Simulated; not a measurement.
# F6KRb2Bi, PBE: a self-consistent calculation at fixed positions

Program: an electronic-structure code (development build), plane waves with its own PAW datasets. The cell is strained, with displaced atoms. It was generated, and needn't be a real material.

## Input

Lengths are in Å, energies in eV and positions fractional. Keys for the starting density, mixing and convergence are left out.

```yaml
crystal:
  lattice:
    - [-0.007414, 4.635943, 5.170973]
    - [4.620994, 0.178592, 4.984967]
    - [4.703517, 4.53246, 0.096069]
  atoms:
    - { symbol: F, position: [0.786877, 0.239018, 0.233361] }
    - { symbol: F, position: [0.22327, 0.766116, 0.248] }
    - { symbol: F, position: [0.216646, 0.759598, 0.763579] }
    - { symbol: F, position: [0.759294, 0.228084, 0.761201] }
    - { symbol: F, position: [0.250839, 0.23086, 0.790188] }
    - { symbol: F, position: [0.765325, 0.759497, 0.2536] }
    - { symbol: K, position: [0.498418, 0.511891, 0.494019] }
    - { symbol: Rb, position: [0.263305, 0.253547, 0.238557] }
    - { symbol: Rb, position: [0.774364, 0.745734, 0.718651] }
    - { symbol: Bi, position: [0.98863, 0.995417, 0.022504] }
kpoints:
  mp_grid: { grid: [3, 4, 4], shift: [0.5, 0.0, 0.0] }
magnetization:
  spin_polarized: false
scf:
  occupations: { method: fermi_dirac }
  lower_state_search: "off"
hamiltonian:
  pseudopotentials: { kind: paw }
  xc: pbe
basis:
  ecutwfc: 420
```

## Result

- Free energy: -25328.1245 eV per cell, -2532.8125 eV per atom (its zero depends on the PAW datasets)
- Energy extrapolated to zero smearing: -25328.1245 eV per cell
- Valence electrons: 84
- k-points at the start of the run: 26
- Spin: not polarised

Electrons near each atom are the smooth valence density's integral over a sphere (radii in Å: F 0.96, K 1.40, Rb 1.40, Bi 1.40). The spheres may overlap, only waves up to 11 Å⁻¹ are summed, and the values aren't ionic charges.

| Atom | Electrons |
|---|---|
| F 1 | 6.71 |
| F 2 | 6.74 |
| F 3 | 6.68 |
| F 4 | 6.70 |
| F 5 | 6.65 |
| F 6 | 6.67 |
| K 7 | 7.97 |
| Rb 8 | 7.43 |
| Rb 9 | 7.43 |
| Bi 10 | 12.75 |

Long-wave Fourier components of the smooth valence density, as its integral over the cell times exp(-iG·r), in electrons:

| h k l | d, Å | Re | Im |
|---|---|---|---|
| 1 0 0 | 5.548 | 9.95 | 0.68 |
| 1 1 1 | 5.548 | 5.04 | -0.24 |
| 0 0 1 | 5.399 | 6.79 | -2.08 |
| 0 1 0 | 5.274 | 7.67 | 0.89 |
| 1 1 0 | 5.022 | 18.5 | 3.32 |
| 0 1 1 | 4.665 | 18.4 | -4.85 |
| 1 0 1 | 4.489 | 17.9 | -3.38 |
| 1 0 -1 | 3.451 | 12.6 | -0.55 |
| 2 1 1 | 3.450 | 12.4 | 0.42 |
| 1 2 1 | 3.385 | 12.2 | 1.67 |
| 1 1 2 | 3.263 | 10.8 | -3.75 |
| 0 1 -1 | 3.252 | 11.9 | -2.93 |
| 1 -1 0 | 3.207 | 12.0 | -1.44 |
| 2 1 0 | 3.039 | 5.61 | 1.97 |

This state isn't known to be the ground state.
